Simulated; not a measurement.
# Cd2, a composed functional: a self-consistent calculation at fixed positions

Program: an electronic-structure code (development build), plane waves with its own PAW datasets. The cell matches entry 9012436 of the Crystallography Open Database, at 0.976 times its volume per atom.

## Input

Lengths are in Å, energies in eV and positions fractional. Keys for the starting density, mixing and convergence are left out.

```yaml
crystal:
  lattice:
    - [1.474374, 2.553691, 0.0]
    - [-1.474374, 2.553691, 0.0]
    - [0.0, 0.0, 5.560977]
  atoms:
    - { symbol: Cd, position: [0.33333, 0.33334, 0.25] }
    - { symbol: Cd, position: [0.66666, 0.66667, 0.75] }
kpoints:
  mp_grid: { grid: [5, 5, 2], shift: [0, 0, 0] }
magnetization:
  spin_polarized: false
scf:
  occupations: { method: fermi_dirac }
hamiltonian:
  pseudopotentials: { kind: paw }
  xc:
    exchange: pbe
    correlation: pbe
    exx: [{ coeff: 0.208, omega: 0.958 }, { coeff: 0.047 }]
basis:
  ecutwfc: 420
```

## Result

The hybrid ran on the mesh above. Its free energy and density were then corrected to a 7×7×3 mesh, by adding the change that a PBE run showed between the two meshes.

- Free energy: -16514.3243 eV per cell, -8257.1621 eV per atom (its zero depends on the PAW datasets)
- Valence electrons: 40
- k-points at the start of the run: 10
- Spin: not polarised

Electrons near each atom are the smooth valence density's integral over a sphere (radii in Å: Cd 1.40). The spheres may overlap, only waves up to 11 Å⁻¹ are summed, and the values aren't ionic charges.

| Atom | Electrons |
|---|---|
| Cd 1 | 18.78 |
| Cd 2 | 18.78 |

Long-wave Fourier components of the smooth valence density, as its integral over the cell times exp(-iG·r), in electrons:

| h k l | d, Å | Re | Im |
|---|---|---|---|
| 0 0 2 | 2.780 | -25.5 | 0.00 |
| 0 1 0 | 2.554 | -11.9 | 0.00 |
| 1 1 0 | 2.554 | -11.9 | 0.00 |
| 1 0 0 | 2.554 | -11.9 | 0.00 |
| 0 1 1 | 2.321 | -18.8 | 0.00 |
| 0 1 -1 | 2.321 | 18.8 | 0.00 |
| 1 0 1 | 2.321 | -18.8 | 0.00 |
| 1 0 -1 | 2.321 | 18.8 | 0.00 |
| 1 1 1 | 2.321 | 18.8 | 0.00 |
| 1 1 -1 | 2.321 | -18.8 | 0.00 |
| 0 1 2 | 1.881 | 8.55 | 0.00 |
| 0 1 -2 | 1.881 | 8.55 | 0.00 |
| 1 1 2 | 1.881 | 8.55 | 0.00 |
| 1 1 -2 | 1.881 | 8.55 | 0.00 |

This state isn't known to be the ground state.
